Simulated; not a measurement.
# CH2Cl2, a composed functional: a self-consistent calculation at fixed positions

Program: an electronic-structure code (development build), plane waves with its own PAW datasets. The system is an isolated atom, molecule or cluster in a periodic box.

## Input

Lengths are in Å, energies in eV and positions fractional. Keys for the starting density, mixing and convergence are left out.

```yaml
crystal:
  lattice:
    - [9.99481, 0.0, 0.0]
    - [0.0, 10.184068, 0.0]
    - [0.0, 0.0, 9.956249]
  atoms:
    - { symbol: C, position: [0.466078966, 0.505108464, 0.50718975] }
    - { symbol: H, position: [0.427075827, 0.462887585, 0.599443172] }
    - { symbol: H, position: [0.399011422, 0.567552888, 0.453321126] }
    - { symbol: Cl, position: [0.600988578, 0.608403705, 0.569908756] }
    - { symbol: Cl, position: [0.520175386, 0.391596295, 0.400556828] }
kpoints:
  mp_grid: { grid: [1, 1, 1], shift: [0, 0, 0] }
magnetization:
  spin_polarized: false
scf:
  occupations: { method: fixed }
hamiltonian:
  pseudopotentials: { kind: paw }
  xc: { preset: r2scan0, exx: 0.313 }
basis:
  ecutwfc: 500
```

## Result

- Free energy: -2451.1768 eV per cell, -490.2354 eV per atom (its zero depends on the PAW datasets)
- Valence electrons: 20
- k-points at the start of the run: 1
- Spin: not polarised

Electrons near each atom are the smooth valence density's integral over a sphere (radii in Å: C 1.06, H 0.66, Cl 1.28). The spheres may overlap, only waves up to 11 Å⁻¹ are summed, and the values aren't ionic charges.

| Atom | Electrons |
|---|---|
| C 1 | 4.51 |
| H 2 | 0.89 |
| H 3 | 0.91 |
| Cl 4 | 6.32 |
| Cl 5 | 6.51 |

Long-wave Fourier components of the smooth valence density, as its integral over the cell times exp(-iG·r), in electrons:

| h k l | d, Å | Re | Im |
|---|---|---|---|
| 0 1 0 | 10.184 | -15.8 | 0.32 |
| 1 0 0 | 9.995 | -17.1 | 3.11 |
| 0 0 1 | 9.956 | -16.7 | -0.60 |
| 1 1 0 | 7.133 | 11.8 | -1.49 |
| 1 -1 0 | 7.133 | 15.3 | -2.40 |
| 0 1 1 | 7.119 | 9.52 | -0.32 |
| 0 1 -1 | 7.119 | 17.0 | -1.01 |
| 1 0 1 | 7.054 | 13.3 | -1.43 |
| 1 0 -1 | 7.054 | 15.3 | -3.49 |
| 1 1 1 | 5.799 | -5.99 | -0.45 |
| 1 1 -1 | 5.799 | -13.9 | 3.39 |
| 1 -1 1 | 5.799 | -15.4 | 2.08 |
| 1 -1 -1 | 5.799 | -10.3 | 0.96 |
| 0 2 0 | 5.092 | 6.76 | -0.47 |

This state isn't known to be the ground state.
